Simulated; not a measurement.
# Cl8Pa2, a composed functional: a self-consistent calculation at fixed positions

Program: an electronic-structure code (development build), plane waves with its own PAW datasets. The cell matches entry 4031206 of the Crystallography Open Database, at 1.026 times its volume per atom.

## Input

Lengths are in Å, energies in eV and positions fractional. Keys for the starting density, mixing and convergence are left out.

```yaml
crystal:
  lattice:
    - [-4.224979, 4.224979, 3.773077]
    - [4.224979, -4.224979, 3.773077]
    - [4.224979, 4.224979, -3.773077]
  atoms:
    - { symbol: Cl, position: [0.352, 0.795, 0.557] }
    - { symbol: Cl, position: [0.795, 0.738, 0.443] }
    - { symbol: Cl, position: [0.738, 0.795, 0.943] }
    - { symbol: Cl, position: [0.795, 0.352, 0.057] }
    - { symbol: Cl, position: [0.648, 0.205, 0.443] }
    - { symbol: Cl, position: [0.205, 0.648, 0.943] }
    - { symbol: Cl, position: [0.262, 0.205, 0.057] }
    - { symbol: Cl, position: [0.205, 0.262, 0.557] }
    - { symbol: Pa, position: [0.125, 0.875, 0.25] }
    - { symbol: Pa, position: [0.875, 0.125, 0.75] }
kpoints:
  mp_grid: { grid: [3, 3, 3], shift: [0.0, 0.0, 0.0] }
magnetization:
  spin_polarized: false
scf:
  occupations: { method: fermi_dirac, width: 0.0545 }
  lower_state_search: "off"
hamiltonian:
  pseudopotentials: { kind: paw }
  xc:
    exchange: { pbe: { weight: 1.0, kappa: 0.819, mu: 0.131 } }
    correlation: pbe
basis:
  ecutwfc: 420
```

## Result

- Free energy: -35425.9073 eV per cell, -3542.5907 eV per atom (its zero depends on the PAW datasets)
- Energy extrapolated to zero smearing: -35425.7772 eV per cell
- Valence electrons: 82
- k-points at the start of the run: 6
- Spin: not polarised

Electrons near each atom are the smooth valence density's integral over a sphere (radii in Å: Cl 1.28, Pa 1.40). The spheres may overlap, only waves up to 11 Å⁻¹ are summed, and the values aren't ionic charges.

| Atom | Electrons |
|---|---|
| Cl 1 | 6.21 |
| Cl 2 | 6.21 |
| Cl 3 | 6.21 |
| Cl 4 | 6.21 |
| Cl 5 | 6.21 |
| Cl 6 | 6.21 |
| Cl 7 | 6.21 |
| Cl 8 | 6.21 |
| Pa 9 | 9.61 |
| Pa 10 | 9.61 |

Long-wave Fourier components of the smooth valence density, as its integral over the cell times exp(-iG·r), in electrons:

| h k l | d, Å | Re | Im |
|---|---|---|---|
| 0 1 0 | 5.628 | 11.7 | 0.00 |
| 0 1 -1 | 5.628 | -11.7 | 0.00 |
| 1 0 0 | 5.628 | 11.7 | 0.00 |
| 1 0 -1 | 5.628 | 11.7 | 0.00 |
| 1 -1 1 | 4.225 | -19.3 | 0.00 |
| 1 -1 -1 | 4.225 | 19.3 | 0.00 |
| 0 1 1 | 3.379 | -0.89 | 0.00 |
| 0 1 -2 | 3.379 | 0.89 | 0.00 |
| 1 0 1 | 3.379 | 0.89 | 0.00 |
| 1 0 -2 | 3.379 | 0.89 | 0.00 |
| 1 -2 0 | 3.379 | 0.89 | 0.00 |
| 1 -2 1 | 3.379 | 0.89 | 0.00 |
| 2 -1 0 | 3.379 | 0.89 | 0.00 |
| 2 -1 -1 | 3.379 | -0.89 | 0.00 |

This state isn't known to be the ground state.
